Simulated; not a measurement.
# TaF, r2SCAN: a self-consistent calculation at fixed positions

Program: an electronic-structure code (development build), plane waves with its own PAW datasets. The cell is a known structure type with other elements put in, at an estimated volume. It was generated, and needn't be a real material.

## Input

Lengths are in Å, energies in eV and positions fractional. Keys for the starting density, mixing and convergence are left out.

```yaml
crystal:
  lattice:
    - [2.911697, 0.0, 0.0]
    - [0.0, 2.911697, 0.0]
    - [0.0, 0.0, 3.628236]
  atoms:
    - { symbol: Ta, position: [0.0, 0.0, 0.0] }
    - { symbol: F, position: [0.5, 0.5, 0.5] }
kpoints:
  mp_grid: { grid: [6, 6, 5], shift: [0.0, 0.0, 0.0] }
magnetization:
  spin_polarized: false
scf:
  occupations: { method: fermi_dirac }
  lower_state_search: "off"
hamiltonian:
  pseudopotentials: { kind: paw }
  xc: r2scan
basis:
  ecutwfc: 500
```

## Result

- Free energy: -10751.1312 eV per cell, -5375.5656 eV per atom (its zero depends on the PAW datasets)
- Energy extrapolated to zero smearing: -10751.1045 eV per cell
- Valence electrons: 20
- k-points at the start of the run: 30
- Spin: not polarised

Electrons near each atom are the smooth valence density's integral over a sphere (radii in Å: Ta 1.40, F 0.96). The spheres may overlap, only waves up to 11 Å⁻¹ are summed, and the values aren't ionic charges.

| Atom | Electrons |
|---|---|
| Ta 1 | 10.94 |
| F 2 | 6.64 |

Long-wave Fourier components of the smooth valence density, as its integral over the cell times exp(-iG·r), in electrons:

| h k l | d, Å | Re | Im |
|---|---|---|---|
| 0 0 1 | 3.628 | 2.16 | 0.00 |
| 0 1 0 | 2.912 | 0.84 | 0.00 |
| 1 0 0 | 2.912 | 0.84 | 0.00 |
| 0 1 1 | 2.271 | 8.89 | 0.00 |
| 0 1 -1 | 2.271 | 8.89 | 0.00 |
| 1 0 1 | 2.271 | 8.89 | 0.00 |
| 1 0 -1 | 2.271 | 8.89 | 0.00 |
| 1 1 0 | 2.059 | 7.67 | 0.00 |
| 1 -1 0 | 2.059 | 7.67 | 0.00 |
| 0 0 2 | 1.814 | 6.78 | 0.00 |
| 1 1 1 | 1.791 | -0.84 | 0.00 |
| 1 1 -1 | 1.791 | -0.84 | 0.00 |
| 1 -1 1 | 1.791 | -0.84 | 0.00 |
| 1 -1 -1 | 1.791 | -0.84 | 0.00 |

This state isn't known to be the ground state.
